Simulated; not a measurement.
# Y4Ga2, revPBE: a self-consistent calculation at fixed positions

Program: an electronic-structure code (development build), plane waves with its own PAW datasets. The cell is a known structure type with other elements put in, then strained and with its atoms displaced. It was generated, and needn't be a real material.

## Input

Lengths are in Å, energies in eV and positions fractional. Keys for the starting density, mixing and convergence are left out.

```yaml
crystal:
  lattice:
    - [5.147918, 0.035054, 0.01539]
    - [-2.543602, 4.420297, -0.014165]
    - [0.01946, -0.009446, 6.549703]
  atoms:
    - { symbol: "Y", position: [0.322838, 0.605422, 0.740263] }
    - { symbol: "Y", position: [0.687066, 0.331973, 0.281594] }
    - { symbol: Ga, position: [0.277212, 0.59364, 0.26769] }
    - { symbol: Ga, position: [0.653903, 0.389371, 0.734321] }
    - { symbol: "Y", position: [0.029861, 0.003507, 0.044153] }
    - { symbol: "Y", position: [0.00496, 0.99934, 0.560486] }
kpoints:
  mp_grid: { grid: [4, 4, 3], shift: [0.5, 0.5, 0.5] }
magnetization:
  spin_polarized: false
scf:
  occupations: { method: fermi_dirac }
  lower_state_search: "off"
hamiltonian:
  pseudopotentials: { kind: paw }
  xc: revpbe
basis:
  ecutwfc: 420
```

## Result

- Free energy: -22988.6728 eV per cell, -3831.4455 eV per atom (its zero depends on the PAW datasets)
- Energy extrapolated to zero smearing: -22988.5624 eV per cell
- Valence electrons: 70
- k-points at the start of the run: 24
- Spin: not polarised

Electrons near each atom are the smooth valence density's integral over a sphere (radii in Å: Y 1.40, Ga 1.40). The spheres may overlap, only waves up to 11 Å⁻¹ are summed, and the values aren't ionic charges.

| Atom | Electrons |
|---|---|
| Y 1 | 9.09 |
| Y 2 | 8.97 |
| Ga 3 | 12.10 |
| Ga 4 | 12.21 |
| Y 5 | 8.91 |
| Y 6 | 9.01 |

Long-wave Fourier components of the smooth valence density, as its integral over the cell times exp(-iG·r), in electrons:

| h k l | d, Å | Re | Im |
|---|---|---|---|
| 0 0 1 | 6.550 | -4.59 | 1.11 |
| 1 0 0 | 4.479 | 0.69 | -3.23 |
| 0 1 0 | 4.438 | -12.1 | -3.00 |
| 1 -1 0 | 4.427 | 3.41 | -0.93 |
| 1 0 1 | 3.704 | -5.32 | -5.35 |
| 1 0 -1 | 3.691 | 8.36 | 2.28 |
| 1 -1 1 | 3.679 | 9.25 | 6.22 |
| 0 1 -1 | 3.679 | 0.29 | 1.43 |
| 0 1 1 | 3.669 | 5.37 | 0.02 |
| 1 -1 -1 | 3.656 | -6.22 | -6.61 |
| 0 0 2 | 3.275 | -20.8 | -5.12 |
| 1 0 2 | 2.648 | 17.1 | -4.46 |
| 1 -1 2 | 2.641 | 12.4 | -8.02 |
| 1 0 -2 | 2.639 | 15.9 | 5.85 |

This state isn't known to be the ground state.
